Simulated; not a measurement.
# Ni2Ga4Nd2, r2SCAN +U: a self-consistent calculation at fixed positions

Program: an electronic-structure code (development build), plane waves with its own PAW datasets. The cell is a slab in vacuum. It was generated, and needn't be a real material.

## Input

Lengths are in Å, energies in eV and positions fractional. Keys for the starting density, mixing and convergence are left out.

```yaml
crystal:
  lattice:
    - [4.125385, 0.0, 0.0]
    - [0.223692, -8.818845, 0.0]
    - [0.0, 0.0, 12.099451]
  atoms:
    - { symbol: Ni, position: [0.50707, 0.189593, 0.064594], spin: 2.0 }
    - { symbol: Ni, position: [0.503956, 0.868138, 0.12523], spin: -2.0 }
    - { symbol: Ga, position: [0.532785, 0.081396, 0.269718] }
    - { symbol: Nd, position: [0.031733, 0.845078, 0.313001], spin: 3.0 }
    - { symbol: Nd, position: [0.046688, 0.326355, 0.213588], spin: -3.0 }
    - { symbol: Ga, position: [0.50991, 0.437334, 0.020459] }
    - { symbol: Ga, position: [0.542285, 0.633329, 0.173185] }
    - { symbol: Ga, position: [0.01545, 0.02147, 0.10343] }
kpoints:
  mp_grid: { grid: [5, 2, 1], shift: [0.5, 0.5, 0.0] }
magnetization:
  spin_polarized: true
scf:
  occupations: { method: methfessel_paxton, width: 0.0371 }
hamiltonian:
  pseudopotentials: { kind: paw }
  xc: r2scan
  hubbard:
    projectors: all-electron-ortho-atomic
    sites:
      - { species: Nd, l: f, u_eff: 4.41 }
      - { species: Ni, l: d, u_eff: 3.7 }
basis:
  ecutwfc: 500
```

## Result

- Free energy: -41536.1067 eV per cell, -5192.0133 eV per atom (its zero depends on the PAW datasets)
- Energy extrapolated to zero smearing: -41536.1069 eV per cell
- Valence electrons: 116
- k-points at the start of the run: 5
- Spin: collinear
- Total spin moment of the cell: about 0.4 μB

Electrons near each atom are the smooth valence density's integral over a sphere (radii in Å: Ni 1.38, Ga 1.40, Nd 1.40). The spheres may overlap, only waves up to 11 Å⁻¹ are summed, and the values aren't ionic charges. The spin moments are the program's own, from other spheres that don't overlap.

| Atom | Electrons | Spin moment, μB |
|---|---|---|
| Ni 1 | 17.51 | 0.96 |
| Ni 2 | 17.63 | -0.91 |
| Ga 3 | 12.14 | 0.00 |
| Nd 4 | 11.47 | 3.16 |
| Nd 5 | 11.41 | -3.08 |
| Ga 6 | 11.92 | 0.02 |
| Ga 7 | 12.13 | 0.01 |
| Ga 8 | 12.12 | 0.00 |

Long-wave Fourier components of the smooth valence density, as its integral over the cell times exp(-iG·r), in electrons:

| h k l | d, Å | Re | Im |
|---|---|---|---|
| 0 0 1 | 12.100 | 53.7 | -77.5 |
| 0 1 0 | 8.819 | 22.8 | -7.47 |
| 0 1 1 | 7.127 | 5.48 | -33.2 |
| 0 1 -1 | 7.127 | 1.57 | 8.02 |
| 0 0 2 | 6.050 | -10.4 | -46.9 |
| 0 1 2 | 4.989 | -11.4 | -20.8 |
| 0 1 -2 | 4.989 | -4.88 | -3.83 |
| 0 2 0 | 4.409 | 0.89 | 5.74 |
| 0 2 1 | 4.143 | 5.25 | 2.84 |
| 0 2 -1 | 4.143 | 0.50 | -0.66 |
| 1 0 0 | 4.124 | -34.1 | 1.33 |
| 0 0 3 | 4.033 | -3.85 | -17.3 |
| 1 0 1 | 3.904 | -30.3 | 17.0 |
| 1 0 -1 | 3.904 | -31.5 | -13.5 |

A later search on this cell and these settings reached a lower state, so the state above isn't the ground state. An open f shell has many self-consistent states, and a run often ends in a higher one.
